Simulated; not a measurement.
# PbTi, PBE: a self-consistent calculation at fixed positions

Program: an electronic-structure code (development build), plane waves with its own PAW datasets. The cell is a known structure type with other elements put in, at an estimated volume. It was generated, and needn't be a real material.

## Input

Lengths are in Å, energies in eV and positions fractional. Keys for the starting density, mixing and convergence are left out.

```yaml
crystal:
  lattice:
    - [3.680019, 0.0, 0.0]
    - [0.0, 3.680019, 0.0]
    - [0.0, 0.0, 3.680019]
  atoms:
    - { symbol: Pb, position: [0.0, 0.0, 0.0] }
    - { symbol: Ti, position: [0.5, 0.5, 0.5] }
kpoints:
  mp_grid: { grid: [5, 5, 5], shift: [0.0, 0.0, 0.0] }
magnetization:
  spin_polarized: false
scf:
  occupations: { method: fermi_dirac }
  lower_state_search: "off"
hamiltonian:
  pseudopotentials: { kind: paw }
  xc: pbe
basis:
  ecutwfc: 420
```

## Result

- Free energy: -14405.4592 eV per cell, -7202.7296 eV per atom (its zero depends on the PAW datasets)
- Energy extrapolated to zero smearing: -14405.3856 eV per cell
- Valence electrons: 26
- k-points at the start of the run: 10
- Spin: not polarised

Electrons near each atom are the smooth valence density's integral over a sphere (radii in Å: Pb 1.40, Ti 1.40). The spheres may overlap, only waves up to 11 Å⁻¹ are summed, and the values aren't ionic charges.

| Atom | Electrons |
|---|---|
| Pb 1 | 12.08 |
| Ti 2 | 10.51 |

Long-wave Fourier components of the smooth valence density, as its integral over the cell times exp(-iG·r), in electrons:

| h k l | d, Å | Re | Im |
|---|---|---|---|
| 0 0 1 | 3.680 | 0.67 | 0.00 |
| 0 1 0 | 3.680 | 0.67 | 0.00 |
| 1 0 0 | 3.680 | 0.67 | 0.00 |
| 0 1 1 | 2.602 | 12.7 | 0.00 |
| 0 1 -1 | 2.602 | 12.7 | 0.00 |
| 1 0 1 | 2.602 | 12.7 | 0.00 |
| 1 0 -1 | 2.602 | 12.7 | 0.00 |
| 1 1 0 | 2.602 | 12.7 | 0.00 |
| 1 -1 0 | 2.602 | 12.7 | 0.00 |
| 1 1 1 | 2.125 | -0.52 | 0.00 |
| 1 1 -1 | 2.125 | -0.52 | 0.00 |
| 1 -1 1 | 2.125 | -0.52 | 0.00 |
| 1 -1 -1 | 2.125 | -0.52 | 0.00 |
| 0 0 2 | 1.840 | 8.05 | 0.00 |

This state isn't known to be the ground state.
